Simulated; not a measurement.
# O4AsSiLi2, a composed functional: a self-consistent calculation at fixed positions

Program: an electronic-structure code (development build), plane waves with its own PAW datasets. The cell is a known structure type with other elements put in, at an estimated volume. It was generated, and needn't be a real material.

## Input

Lengths are in Å, energies in eV and positions fractional. Keys for the starting density, mixing and convergence are left out.

```yaml
crystal:
  lattice:
    - [-2.511143, 2.511143, 3.221355]
    - [2.511143, -2.511143, 3.221355]
    - [2.511143, 2.511143, -3.221355]
  atoms:
    - { symbol: O, position: [0.348, 0.348, 0.398] }
    - { symbol: O, position: [0.652, 0.05, 0.0] }
    - { symbol: O, position: [0.95, 0.95, 0.602] }
    - { symbol: O, position: [0.05, 0.652, 0.0] }
    - { symbol: As, position: [0.5, 0.5, 0.0] }
    - { symbol: Si, position: [0.0, 0.0, 0.0] }
    - { symbol: Li, position: [0.75, 0.25, 0.5] }
    - { symbol: Li, position: [0.25, 0.75, 0.5] }
kpoints:
  mp_grid: { grid: [3, 3, 3], shift: [0, 0, 0] }
magnetization:
  spin_polarized: false
scf:
  occupations: { method: fermi_dirac, width: 0.0177 }
hamiltonian:
  pseudopotentials: { kind: paw }
  xc:
    exchange: pbe
    correlation: pbe
    exx: { coeff: 0.337, omega: 0.145 }
basis:
  ecutwfc: 420
```

## Result

The hybrid ran on the mesh above. Its free energy and density were then corrected to a 5×5×5 mesh, by adding the change that a PBE run showed between the two meshes.

- Free energy: -8175.2942 eV per cell, -1021.9118 eV per atom (its zero depends on the PAW datasets)
- Valence electrons: 49
- k-points at the start of the run: 6
- Spin: not polarised

Electrons near each atom are the smooth valence density's integral over a sphere (radii in Å: O 0.95, As 1.40, Si 1.40, Li 1.40). The spheres may overlap, only waves up to 11 Å⁻¹ are summed, and the values aren't ionic charges.

| Atom | Electrons |
|---|---|
| O 1 | 5.79 |
| O 2 | 5.79 |
| O 3 | 5.79 |
| O 4 | 5.79 |
| As 5 | 13.47 |
| Si 6 | 6.01 |
| Li 7 | 3.96 |
| Li 8 | 3.96 |

Long-wave Fourier components of the smooth valence density, as its integral over the cell times exp(-iG·r), in electrons:

| h k l | d, Å | Re | Im |
|---|---|---|---|
| 0 1 0 | 3.961 | -5.92 | 0.00 |
| 0 1 -1 | 3.961 | -5.92 | 0.00 |
| 1 0 0 | 3.961 | -5.92 | 0.00 |
| 1 0 -1 | 3.961 | -5.92 | 0.00 |
| 0 0 1 | 3.551 | 10.1 | 0.00 |
| 1 -1 0 | 3.551 | 10.1 | 0.00 |
| 1 1 -1 | 3.221 | 1.71 | 0.00 |
| 1 -1 1 | 2.511 | -0.02 | 0.00 |
| 1 -1 -1 | 2.511 | -0.02 | 0.00 |
| 0 2 -1 | 2.386 | 11.7 | -13.0 |
| 1 1 0 | 2.386 | 11.7 | 13.0 |
| 1 1 -2 | 2.386 | 11.7 | 13.0 |
| 2 0 -1 | 2.386 | 11.7 | -13.0 |
| 0 1 1 | 2.121 | -9.48 | 6.08 |

This state isn't known to be the ground state.
